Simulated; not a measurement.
# YRh2Ge2, PBE: a self-consistent calculation at fixed positions

Program: an electronic-structure code (development build), plane waves with its own PAW datasets. The cell is a known structure type with other elements put in, then strained and with its atoms displaced. It was generated, and needn't be a real material.

## Input

Lengths are in Å, energies in eV and positions fractional. Keys for the starting density, mixing and convergence are left out.

```yaml
crystal:
  lattice:
    - [-0.00197, 4.199936, 0.087351]
    - [4.062296, -0.00197, -0.049399]
    - [2.091795, 1.989999, -5.291785]
  atoms:
    - { symbol: "Y", position: [0.977881, 0.083011, 0.968854] }
    - { symbol: Rh, position: [0.758326, 0.332912, 0.471647] }
    - { symbol: Rh, position: [0.31563, 0.734303, 0.490946] }
    - { symbol: Ge, position: [0.38339, 0.382893, 0.214955] }
    - { symbol: Ge, position: [0.608427, 0.592155, 0.79966] }
kpoints:
  mp_grid: { grid: [5, 5, 4], shift: [0.5, 0.0, 0.0] }
magnetization:
  spin_polarized: false
scf:
  occupations: { method: gaussian, width: 0.1098 }
  lower_state_search: "off"
hamiltonian:
  pseudopotentials: { kind: paw }
  xc: pbe
basis:
  ecutwfc: 420
```

## Result

- Free energy: -25246.7674 eV per cell, -5049.3535 eV per atom (its zero depends on the PAW datasets)
- Energy extrapolated to zero smearing: -25246.7546 eV per cell
- Valence electrons: 73
- k-points at the start of the run: 51
- Spin: not polarised

Electrons near each atom are the smooth valence density's integral over a sphere (radii in Å: Y 1.40, Rh 1.40, Ge 1.40). The spheres may overlap, only waves up to 11 Å⁻¹ are summed, and the values aren't ionic charges.

| Atom | Electrons |
|---|---|
| Y 1 | 8.89 |
| Rh 2 | 16.34 |
| Rh 3 | 16.37 |
| Ge 4 | 13.46 |
| Ge 5 | 13.44 |

Long-wave Fourier components of the smooth valence density, as its integral over the cell times exp(-iG·r), in electrons:

| h k l | d, Å | Re | Im |
|---|---|---|---|
| 0 0 1 | 5.306 | -14.3 | -2.08 |
| 1 0 0 | 3.959 | -14.6 | 1.63 |
| 1 0 1 | 3.849 | -5.74 | 1.89 |
| 0 1 1 | 3.824 | -4.88 | -3.33 |
| 0 1 0 | 3.764 | -19.0 | -3.03 |
| 1 -1 0 | 2.919 | 4.48 | 2.49 |
| 1 1 1 | 2.918 | 4.14 | 6.87 |
| 1 0 -1 | 2.762 | 14.7 | -0.50 |
| 0 1 2 | 2.699 | 7.62 | -0.80 |
| 0 0 2 | 2.653 | 7.09 | 7.56 |
| 1 0 2 | 2.651 | 3.92 | 1.87 |
| 0 1 -1 | 2.637 | 16.5 | -4.29 |
| 1 -1 -1 | 2.608 | 24.6 | -0.42 |
| 1 1 0 | 2.570 | 24.1 | -9.07 |

This state isn't known to be the ground state.
